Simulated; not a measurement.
# Se2Na4, PBE with spin-orbit coupling: a self-consistent calculation at fixed positions

Program: an electronic-structure code (development build), plane waves with its own PAW datasets. The cell is strained, with displaced atoms. It was generated, and needn't be a real material.

## Input

Lengths are in Å, energies in eV and positions fractional. Keys for the starting density, mixing and convergence are left out.

```yaml
crystal:
  lattice:
    - [-3.548876, 0.035609, 3.432429]
    - [3.476247, 0.003863, 3.3598]
    - [-0.031746, 6.920106, 0.039472]
  atoms:
    - { symbol: Se, position: [0.96454, 0.933138, 0.96206] }
    - { symbol: Se, position: [0.530191, 0.479296, 0.45814] }
    - { symbol: Na, position: [0.911781, 0.470687, 0.190793] }
    - { symbol: Na, position: [0.474186, 0.914404, 0.727187] }
    - { symbol: Na, position: [0.060604, 0.569839, 0.793431] }
    - { symbol: Na, position: [0.502733, 0.974705, 0.268327] }
kpoints:
  mp_grid: { grid: [4, 4, 3], shift: [0.0, 0.0, 0.0] }
magnetization:
  noncollinear: true
  spin_orbit: true
scf:
  occupations: { method: fermi_dirac }
hamiltonian:
  pseudopotentials: { kind: paw_fr }
  xc: pbe
basis:
  ecutwfc: 420
```

## Result

- Free energy: -16888.5966 eV per cell, -2814.7661 eV per atom (its zero depends on the PAW datasets)
- Energy extrapolated to zero smearing: -16888.5965 eV per cell
- Valence electrons: 68
- k-points at the start of the run: 26
- Spin: spinor wavefunctions, with every site's spin moment under 0.01 μB

Electrons near each atom are the smooth valence density's integral over a sphere (radii in Å: Se 1.40, Na 1.40). The spheres may overlap, only waves up to 11 Å⁻¹ are summed, and the values aren't ionic charges.

| Atom | Electrons |
|---|---|
| Se 1 | 15.14 |
| Se 2 | 15.04 |
| Na 3 | 8.37 |
| Na 4 | 8.27 |
| Na 5 | 8.61 |
| Na 6 | 8.30 |

Long-wave Fourier components of the smooth valence density, as its integral over the cell times exp(-iG·r), in electrons:

| h k l | d, Å | Re | Im |
|---|---|---|---|
| 0 0 1 | 6.920 | 3.12 | -0.16 |
| 1 0 0 | 4.934 | -1.68 | 5.83 |
| 0 1 0 | 4.832 | -1.40 | 10.9 |
| 1 0 1 | 4.045 | 38.0 | 8.43 |
| 1 0 -1 | 3.990 | 23.0 | -5.89 |
| 0 1 1 | 3.965 | 9.14 | 11.9 |
| 0 1 -1 | 3.958 | 26.0 | 0.92 |
| 1 -1 0 | 3.512 | -3.77 | -5.31 |
| 0 0 2 | 3.460 | -3.71 | 10.0 |
| 1 1 0 | 3.395 | -0.86 | 1.31 |
| 1 -1 1 | 3.143 | -5.61 | -0.67 |
| 1 -1 -1 | 3.120 | 1.53 | 0.08 |
| 1 1 1 | 3.062 | -10.9 | 8.49 |
| 1 1 -1 | 3.035 | 3.74 | 6.51 |

This state isn't known to be the ground state.
